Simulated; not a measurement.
# Ca2Ni2Ga4, a composed functional: a self-consistent calculation at fixed positions

Program: an electronic-structure code (development build), plane waves with its own PAW datasets. The cell is strained, with displaced atoms. It was generated, and needn't be a real material.

## Input

Lengths are in Å, energies in eV and positions fractional. Keys for the starting density, mixing and convergence are left out.

```yaml
crystal:
  lattice:
    - [4.076312, 0.081334, 0.119731]
    - [1.93429, -5.106739, -0.001541]
    - [-0.20534, -0.082466, -7.223438]
  atoms:
    - { symbol: Ca, position: [0.470493, 0.112849, 0.248101] }
    - { symbol: Ca, position: [0.57544, 0.889792, 0.744754] }
    - { symbol: Ni, position: [0.274576, 0.450983, 0.76673] }
    - { symbol: Ni, position: [0.729883, 0.573964, 0.247672] }
    - { symbol: Ga, position: [0.167693, 0.664608, 0.452717] }
    - { symbol: Ga, position: [0.836396, 0.319867, 0.943539] }
    - { symbol: Ga, position: [0.847522, 0.287363, 0.534241] }
    - { symbol: Ga, position: [0.154625, 0.700075, 0.054346] }
kpoints:
  mp_grid: { grid: [3, 2, 2], shift: [0, 0, 0] }
magnetization:
  spin_polarized: false
scf:
  occupations: { method: fermi_dirac }
hamiltonian:
  pseudopotentials: { kind: paw }
  xc:
    exchange: pbe
    correlation: pbe
    exx: { coeff: 0.41, omega: 0.302 }
basis:
  ecutwfc: 420
```

## Result

The hybrid ran on the mesh above. Its free energy and density were then corrected to a 5×4×3 mesh, by adding the change that a PBE run showed between the two meshes.

- Free energy: -30447.9629 eV per cell, -3805.9954 eV per atom (its zero depends on the PAW datasets)
- Valence electrons: 108
- k-points at the start of the run: 8
- Spin: not polarised

Electrons near each atom are the smooth valence density's integral over a sphere (radii in Å: Ca 1.40, Ni 1.38, Ga 1.40). The spheres may overlap, only waves up to 11 Å⁻¹ are summed, and the values aren't ionic charges.

| Atom | Electrons |
|---|---|
| Ca 1 | 8.46 |
| Ca 2 | 8.45 |
| Ni 3 | 17.79 |
| Ni 4 | 17.85 |
| Ga 5 | 11.98 |
| Ga 6 | 12.00 |
| Ga 7 | 11.93 |
| Ga 8 | 12.00 |

Long-wave Fourier components of the smooth valence density, as its integral over the cell times exp(-iG·r), in electrons:

| h k l | d, Å | Re | Im |
|---|---|---|---|
| 0 0 1 | 7.213 | 1.23 | -0.90 |
| 0 1 0 | 5.143 | -34.9 | 1.52 |
| 0 1 1 | 4.231 | 12.5 | 1.09 |
| 0 1 -1 | 4.146 | -15.7 | 1.44 |
| 1 0 0 | 3.835 | 5.30 | 1.70 |
| 1 1 0 | 3.734 | 4.16 | 3.37 |
| 0 0 2 | 3.607 | -9.65 | 3.73 |
| 1 0 -1 | 3.477 | -15.5 | -0.77 |
| 1 1 -1 | 3.378 | 13.8 | -1.71 |
| 1 0 1 | 3.303 | 14.6 | -0.99 |
| 1 1 1 | 3.257 | -14.5 | 1.89 |
| 0 1 2 | 2.983 | 9.74 | -8.34 |
| 0 1 -2 | 2.923 | 1.82 | 2.12 |
| 1 0 -2 | 2.712 | 27.2 | -1.63 |

This state isn't known to be the ground state.
